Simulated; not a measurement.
# Cr2As2, PBE +U: a self-consistent calculation at fixed positions

Program: an electronic-structure code (development build), plane waves with its own PAW datasets. The cell is a known structure type with other elements put in, at an estimated volume. It was generated, and needn't be a real material.

## Input

Lengths are in Å, energies in eV and positions fractional. Keys for the starting density, mixing and convergence are left out.

```yaml
crystal:
  lattice:
    - [2.59390063, 2.59390063, 0.0]
    - [-2.59390063, 2.59390063, 0.0]
    - [0.0, 0.0, 5.18780125]
  atoms:
    - { symbol: Cr, position: [0.0, 0.0, 0.0], spin: 3.0 }
    - { symbol: Cr, position: [0.5, 0.5, 0.5], spin: 3.0 }
    - { symbol: As, position: [0.0, 0.0, 0.5] }
    - { symbol: As, position: [0.5, 0.5, 0.0] }
kpoints:
  mp_grid: { grid: [5, 5, 4], shift: [0.5, 0.5, 0.5] }
magnetization:
  spin_polarized: true
scf:
  occupations: { method: fermi_dirac }
hamiltonian:
  pseudopotentials: { kind: paw }
  xc: pbe
  hubbard:
    projectors: all-electron-ortho-atomic
    sites: [{ species: Cr, l: d, u_eff: 2.54 }]
basis:
  ecutwfc: 420
```

## Result

- Free energy: -16464.8110 eV per cell, -4116.2028 eV per atom (its zero depends on the PAW datasets)
- Energy extrapolated to zero smearing: -16464.7819 eV per cell
- Valence electrons: 58
- k-points at the start of the run: 12
- Spin: collinear
- Total spin moment of the cell: about 6.3 μB

Electrons near each atom are the smooth valence density's integral over a sphere (radii in Å: Cr 1.40, As 1.40). The spheres may overlap, only waves up to 11 Å⁻¹ are summed, and the values aren't ionic charges. The spin moments are the program's own, from other spheres that don't overlap.

| Atom | Electrons | Spin moment, μB |
|---|---|---|
| Cr 1 | 13.22 | 3.26 |
| Cr 2 | 13.22 | 3.26 |
| As 3 | 14.23 | -0.31 |
| As 4 | 14.23 | -0.31 |

Long-wave Fourier components of the smooth valence density, as the integral over the cell of the density times exp(-iG·r), in electrons:

| h k l | d, Å | Re | Im |
|---|---|---|---|
| 0 1 1 | 2.995 | -1.39 | 0.00 |
| 0 1 -1 | 2.995 | -1.39 | 0.00 |
| 1 0 1 | 2.995 | -1.39 | 0.00 |
| 1 0 -1 | 2.995 | -1.39 | 0.00 |
| 1 1 0 | 2.594 | 35.0 | 0.00 |
| 1 -1 0 | 2.594 | 35.0 | 0.00 |
| 0 0 2 | 2.594 | 35.0 | 0.00 |
| 0 2 0 | 1.834 | 25.1 | 0.00 |
| 2 0 0 | 1.834 | 25.1 | 0.00 |
| 1 1 2 | 1.834 | 25.1 | 0.00 |
| 1 1 -2 | 1.834 | 25.1 | 0.00 |
| 1 -1 2 | 1.834 | 25.1 | 0.00 |
| 1 -1 -2 | 1.834 | 25.1 | 0.00 |
| 1 2 1 | 1.564 | -0.99 | 0.00 |

This state isn't known to be the ground state.
